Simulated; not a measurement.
# AuNa2, a composed functional: a self-consistent calculation at fixed positions

Program: an electronic-structure code (development build), plane waves with its own PAW datasets. The cell is a known structure type with other elements put in, then strained and with its atoms displaced. It was generated, and needn't be a real material.

## Input

Lengths are in Å, energies in eV and positions fractional. Keys for the starting density, mixing and convergence are left out.

```yaml
crystal:
  lattice:
    - [0.155922, 3.404234, 3.365893]
    - [3.36424, 0.082898, 3.438918]
    - [3.373097, 3.486115, 0.074041]
  atoms:
    - { symbol: Au, position: [0.055613, 0.922593, 0.037054] }
    - { symbol: Na, position: [0.13419, 0.299849, 0.283956] }
    - { symbol: Na, position: [0.736928, 0.738583, 0.799997] }
kpoints:
  mp_grid: { grid: [3, 3, 3], shift: [0, 0, 0] }
magnetization:
  spin_polarized: false
scf:
  occupations: { method: fermi_dirac }
hamiltonian:
  pseudopotentials: { kind: paw }
  xc: { preset: r2scan0, exx: 0.169 }
basis:
  ecutwfc: 500
```

## Result

The hybrid ran on the mesh above. Its free energy and density were then corrected to a 5×5×5 mesh, by adding the change that an r2SCAN run showed between the two meshes.

- Free energy: -16138.2538 eV per cell, -5379.4179 eV per atom (its zero depends on the PAW datasets)
- Valence electrons: 37
- k-points at the start of the run: 14
- Spin: not polarised

Electrons near each atom are the smooth valence density's integral over a sphere (radii in Å: Au 1.40, Na 1.40). The spheres may overlap, only waves up to 11 Å⁻¹ are summed, and the values aren't ionic charges.

| Atom | Electrons |
|---|---|
| Au 1 | 17.91 |
| Na 2 | 8.43 |
| Na 3 | 8.40 |

Long-wave Fourier components of the smooth valence density, as its integral over the cell times exp(-iG·r), in electrons:

| h k l | d, Å | Re | Im |
|---|---|---|---|
| 1 1 1 | 3.992 | 11.7 | -1.44 |
| 0 0 1 | 3.874 | 14.5 | -3.46 |
| 0 1 0 | 3.862 | 9.76 | 7.01 |
| 1 0 0 | 3.749 | 17.3 | -3.02 |
| 1 0 1 | 3.401 | -1.95 | -9.00 |
| 1 1 0 | 3.363 | -0.38 | -2.07 |
| 0 1 1 | 3.285 | -0.30 | 8.30 |
| 1 1 2 | 2.423 | 20.3 | -5.86 |
| 1 2 1 | 2.404 | 20.5 | 2.34 |
| 0 1 -1 | 2.393 | 18.4 | 7.74 |
| 2 1 1 | 2.389 | 17.8 | 0.37 |
| 1 -1 0 | 2.307 | 14.7 | -1.40 |
| 1 0 -1 | 2.300 | 17.6 | 5.99 |
| 2 1 2 | 2.079 | 11.5 | -3.82 |

This state isn't known to be the ground state.
